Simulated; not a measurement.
# Sn3Rh3Ho3, PBE: a self-consistent calculation at fixed positions

Program: an electronic-structure code (development build), plane waves with its own PAW datasets. The cell matches entry 7222596 of the Crystallography Open Database, at 1.038 times its volume per atom.

## Input

Lengths are in Å, energies in eV and positions fractional. Keys for the starting density, mixing and convergence are left out.

```yaml
crystal:
  lattice:
    - [3.819173, 6.615, 0.0]
    - [-3.819173, 6.615, 0.0]
    - [0.0, 0.0, 3.817655]
  atoms:
    - { symbol: Sn, position: [0.73784, 0.26216, 0.5] }
    - { symbol: Sn, position: [0.26216, 0.0, 0.5] }
    - { symbol: Sn, position: [0.0, 0.73784, 0.5] }
    - { symbol: Rh, position: [0.0, 0.0, 0.0] }
    - { symbol: Ho, position: [0.40395, 0.59605, 0.0] }
    - { symbol: Ho, position: [0.59605, 0.0, 0.0] }
    - { symbol: Ho, position: [0.0, 0.40395, 0.0] }
    - { symbol: Rh, position: [0.3333, 0.3334, 0.5] }
    - { symbol: Rh, position: [0.6667, 0.6666, 0.5] }
kpoints:
  mp_grid: { grid: [3, 3, 5], shift: [0.0, 0.0, 0.5] }
magnetization:
  spin_polarized: false
scf:
  occupations: { method: fermi_dirac }
  lower_state_search: "off"
hamiltonian:
  pseudopotentials: { kind: paw }
  xc: pbe
basis:
  ecutwfc: 420
```

## Result

- Free energy: -71239.4030 eV per cell, -7915.4892 eV per atom (its zero depends on the PAW datasets)
- Energy extrapolated to zero smearing: -71238.3652 eV per cell
- Valence electrons: 156
- k-points at the start of the run: 12
- Spin: not polarised

Electrons near each atom are the smooth valence density's integral over a sphere (radii in Å: Sn 1.40, Rh 1.40, Ho 1.40). The spheres may overlap, only waves up to 11 Å⁻¹ are summed, and the values aren't ionic charges.

| Atom | Electrons |
|---|---|
| Sn 1 | 12.36 |
| Sn 2 | 12.36 |
| Sn 3 | 12.36 |
| Rh 4 | 16.35 |
| Ho 5 | 18.98 |
| Ho 6 | 18.98 |
| Ho 7 | 18.98 |
| Rh 8 | 16.24 |
| Rh 9 | 16.24 |

Long-wave Fourier components of the smooth valence density, as its integral over the cell times exp(-iG·r), in electrons:

| h k l | d, Å | Re | Im |
|---|---|---|---|
| 0 1 0 | 6.615 | -1.80 | 0.00 |
| 1 1 0 | 6.615 | -1.78 | 0.00 |
| 1 0 0 | 6.615 | -1.78 | 0.00 |
| 1 2 0 | 3.819 | 6.84 | 11.4 |
| 1 -1 0 | 3.819 | 6.84 | 11.4 |
| 2 1 0 | 3.819 | 6.84 | -11.4 |
| 0 0 1 | 3.818 | 4.86 | 0.00 |
| 0 2 0 | 3.308 | 16.1 | 0.00 |
| 2 2 0 | 3.308 | 16.1 | 0.00 |
| 2 0 0 | 3.308 | 16.1 | 0.00 |
| 0 1 1 | 3.307 | 6.45 | 0.00 |
| 0 1 -1 | 3.307 | 6.45 | 0.00 |
| 1 0 1 | 3.307 | 6.43 | 0.00 |
| 1 0 -1 | 3.307 | 6.43 | 0.00 |

This state isn't known to be the ground state.
